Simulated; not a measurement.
# Ta2Te8, r2SCAN: a self-consistent calculation at fixed positions

Program: an electronic-structure code (development build), plane waves with its own PAW datasets. The cell is a slab in vacuum. It was generated, and needn't be a real material.

## Input

Lengths are in Å, energies in eV and positions fractional. Keys for the starting density, mixing and convergence are left out.

```yaml
crystal:
  lattice:
    - [9.409557, 0.0, 0.0]
    - [4.49699, -8.031361, 0.0]
    - [0.0, 0.0, 16.38264]
  atoms:
    - { symbol: Ta, position: [0.029085, 0.794654, 0.142346] }
    - { symbol: Ta, position: [0.700084, 0.985689, 0.033267] }
    - { symbol: Te, position: [0.954777, 0.053606, 0.056603] }
    - { symbol: Te, position: [0.017369, 0.707899, 0.00322] }
    - { symbol: Te, position: [0.834221, 0.60985, 0.121172] }
    - { symbol: Te, position: [0.750059, 0.034186, 0.215836] }
    - { symbol: Te, position: [0.336924, 0.68763, 0.09793] }
    - { symbol: Te, position: [0.466846, 0.309151, 0.021848] }
    - { symbol: Te, position: [0.381868, 0.998928, 0.09892] }
    - { symbol: Te, position: [0.26985, 0.486629, 0.171775] }
kpoints:
  mp_grid: { grid: [3, 3, 1], shift: [0.5, 0.0, 0.0] }
magnetization:
  spin_polarized: false
scf:
  occupations: { method: fermi_dirac }
  lower_state_search: "off"
hamiltonian:
  pseudopotentials: { kind: paw }
  xc: r2scan
basis:
  ecutwfc: 500
```

## Result

- Free energy: -75842.1643 eV per cell, -7584.2164 eV per atom (its zero depends on the PAW datasets)
- Energy extrapolated to zero smearing: -75842.0677 eV per cell
- Valence electrons: 154
- k-points at the start of the run: 5
- Spin: not polarised

Electrons near each atom are the smooth valence density's integral over a sphere (radii in Å: Ta 1.40, Te 1.40). The spheres may overlap, only waves up to 11 Å⁻¹ are summed, and the values aren't ionic charges.

| Atom | Electrons |
|---|---|
| Ta 1 | 11.50 |
| Ta 2 | 10.88 |
| Te 3 | 14.22 |
| Te 4 | 14.27 |
| Te 5 | 13.97 |
| Te 6 | 14.06 |
| Te 7 | 14.23 |
| Te 8 | 14.06 |
| Te 9 | 13.93 |
| Te 10 | 14.23 |

Long-wave Fourier components of the smooth valence density, as its integral over the cell times exp(-iG·r), in electrons:

| h k l | d, Å | Re | Im |
|---|---|---|---|
| 0 0 1 | 16.383 | 114 | -78.5 |
| 1 0 0 | 8.210 | 9.28 | -1.20 |
| 0 0 2 | 8.191 | 36.8 | -91.1 |
| 0 1 0 | 8.031 | 17.0 | 26.2 |
| 1 1 0 | 8.027 | 9.00 | 60.7 |
| 1 0 1 | 7.340 | 5.61 | -8.19 |
| 1 0 -1 | 7.340 | 7.53 | -0.08 |
| 0 1 1 | 7.211 | 27.6 | 12.6 |
| 0 1 -1 | 7.211 | -3.28 | 27.6 |
| 1 1 1 | 7.208 | 34.5 | 35.8 |
| 1 1 -1 | 7.208 | -21.4 | 44.7 |
| 1 0 2 | 5.799 | -8.30 | -6.64 |
| 1 0 -2 | 5.799 | 10.6 | 0.60 |
| 0 1 2 | 5.735 | 30.5 | -1.90 |

This state isn't known to be the ground state.
